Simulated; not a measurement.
# TaAsLi2Be2, BLYP: a self-consistent calculation at fixed positions

Program: an electronic-structure code (development build), plane waves with its own PAW datasets. The cell is a crystal's, with a point defect. It was generated, and needn't be a real material.

## Input

Lengths are in Å, energies in eV and positions fractional. Keys for the starting density, mixing and convergence are left out.

```yaml
crystal:
  lattice:
    - [3.96525, 0.142909, 0.120943]
    - [0.142909, 3.66705, -0.020987]
    - [0.200625, -0.034814, 5.891607]
  atoms:
    - { symbol: Ta, position: [0.985998, 0.464241, 0.785362] }
    - { symbol: As, position: [0.470255, 0.973727, 0.227973] }
    - { symbol: Li, position: [0.015167, 0.474087, 0.385557] }
    - { symbol: Li, position: [0.473044, 0.062261, 0.64939] }
    - { symbol: Be, position: [0.069161, 0.022848, 0.001622] }
    - { symbol: Be, position: [0.52293, 0.537924, 0.987485] }
kpoints:
  mp_grid: { grid: [5, 5, 3], shift: [0.5, 0.5, 0.5] }
magnetization:
  spin_polarized: false
scf:
  occupations: { method: fermi_dirac, width: 0.0154 }
hamiltonian:
  pseudopotentials: { kind: paw }
  xc: blyp
basis:
  ecutwfc: 420
```

## Result

- Free energy: -15414.3229 eV per cell, -2569.0538 eV per atom (its zero depends on the PAW datasets)
- Energy extrapolated to zero smearing: -15414.3212 eV per cell
- Valence electrons: 38
- k-points at the start of the run: 38
- Spin: not polarised

Electrons near each atom are the smooth valence density's integral over a sphere (radii in Å: Ta 1.40, As 1.40, Li 1.40, Be 1.31). The spheres may overlap, only waves up to 11 Å⁻¹ are summed, and the values aren't ionic charges.

| Atom | Electrons |
|---|---|
| Ta 1 | 11.50 |
| As 2 | 14.23 |
| Li 3 | 2.88 |
| Li 4 | 3.07 |
| Be 5 | 2.51 |
| Be 6 | 2.47 |

Long-wave Fourier components of the smooth valence density, as its integral over the cell times exp(-iG·r), in electrons:

| h k l | d, Å | Re | Im |
|---|---|---|---|
| 0 0 1 | 5.882 | 3.82 | -2.18 |
| 1 0 0 | 3.950 | -3.07 | -2.33 |
| 0 1 0 | 3.659 | 3.21 | -1.03 |
| 1 0 1 | 3.383 | -2.59 | 14.9 |
| 1 0 -1 | 3.185 | 2.21 | -14.2 |
| 0 1 -1 | 3.128 | -3.37 | 14.7 |
| 0 1 1 | 3.086 | 3.73 | -13.4 |
| 0 0 2 | 2.941 | -14.5 | 0.44 |
| 1 1 0 | 2.792 | -17.4 | -5.51 |
| 1 -1 0 | 2.589 | -16.6 | -0.05 |
| 1 1 1 | 2.556 | -1.19 | 1.84 |
| 1 1 -1 | 2.489 | 2.41 | -4.69 |
| 1 0 2 | 2.436 | 3.64 | 8.75 |
| 1 -1 1 | 2.417 | 0.51 | 4.05 |

This state isn't known to be the ground state.
